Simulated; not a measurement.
# Co2TaGa, r2SCAN +U with spin-orbit coupling: a self-consistent calculation at fixed positions

Program: an electronic-structure code (development build), plane waves with its own PAW datasets. The cell is strained, with displaced atoms. It was generated, and needn't be a real material.

## Input

Lengths are in Å, energies in eV and positions fractional. Keys for the starting density, mixing and convergence are left out.

```yaml
crystal:
  lattice:
    - [0.102739, 3.006689, 2.974831]
    - [3.164636, 0.034834, 3.042736]
    - [3.156265, 3.066223, 0.043206]
  atoms:
    - { symbol: Co, position: [0.204894, 0.281516, 0.239284], spin: 3, spin_axis: [0.71723, 0.69677, 0.00982] }
    - { symbol: Co, position: [0.756413, 0.702477, 0.778913], spin: 3, spin_axis: [0.71723, 0.69677, 0.00982] }
    - { symbol: Ta, position: [0.50807, 0.448621, 0.504312] }
    - { symbol: Ga, position: [0.010241, 0.985183, 0.014706] }
kpoints:
  mp_grid: { grid: [5, 5, 5], shift: [0.5, 0.0, 0.5] }
magnetization:
  noncollinear: true
  spin_orbit: true
scf:
  occupations: { method: fermi_dirac }
hamiltonian:
  pseudopotentials: { kind: paw_fr }
  xc: r2scan
  hubbard:
    projectors: all-electron-ortho-atomic
    sites: [{ species: Co, l: d, u_eff: 1.09 }]
basis:
  ecutwfc: 500
```

## Result

- Free energy: -23967.9891 eV per cell, -5991.9973 eV per atom (its zero depends on the PAW datasets)
- Energy extrapolated to zero smearing: -23967.9656 eV per cell
- Valence electrons: 60
- k-points at the start of the run: 125
- Spin: spinor wavefunctions
- Total spin moment of the cell: about (1.5, 1.5, 0.0) μB

Electrons near each atom are the smooth valence density's integral over a sphere (radii in Å: Co 1.39, Ta 1.40, Ga 1.40). The spheres may overlap, only waves up to 11 Å⁻¹ are summed, and the values aren't ionic charges. The spin moments are the program's own, under a smooth weight round each atom that overlaps its neighbours', so an atom can show some of a neighbour's spin and they needn't add up to the total.

| Atom | Electrons | Spin moment (x, y, z), μB |
|---|---|---|
| Co 1 | 16.96 | 0.86, 0.84, 0.01 |
| Co 2 | 16.92 | 0.91, 0.89, 0.01 |
| Ta 3 | 11.26 | -0.15, -0.15, 0.00 |
| Ga 4 | 12.35 | -0.01, -0.01, 0.00 |

Eigenvalues of the Hubbard occupation matrices (spin and orbital together):

- Co 1 3d: 0.35 0.39 0.84 0.84 0.85 0.88 0.89 0.90 0.95 0.96
- Co 2 3d: 0.33 0.35 0.84 0.85 0.86 0.89 0.89 0.90 0.96 0.96

Long-wave Fourier components of the smooth valence density, as the integral over the cell of the density times exp(-iG·r), in electrons:

| h k l | d, Å | Re | Im |
|---|---|---|---|
| 1 1 1 | 3.574 | 1.27 | -2.67 |
| 0 1 0 | 3.523 | -4.22 | -1.91 |
| 0 0 1 | 3.509 | 5.50 | -0.90 |
| 1 0 0 | 3.419 | 6.54 | 0.29 |
| 0 1 1 | 3.106 | -9.76 | 2.22 |
| 1 0 1 | 3.018 | -8.67 | -3.53 |
| 1 1 0 | 2.986 | -9.42 | -2.28 |
| 1 1 2 | 2.199 | 31.7 | 0.90 |
| 1 2 1 | 2.193 | 30.8 | 5.74 |
| 0 1 -1 | 2.132 | 29.4 | 4.68 |
| 1 -1 0 | 2.132 | 29.2 | -1.22 |
| 1 0 -1 | 2.114 | 30.6 | 3.67 |
| 2 1 1 | 2.113 | 29.9 | 4.40 |
| 1 2 2 | 1.896 | 2.42 | -2.20 |

This state isn't known to be the ground state.
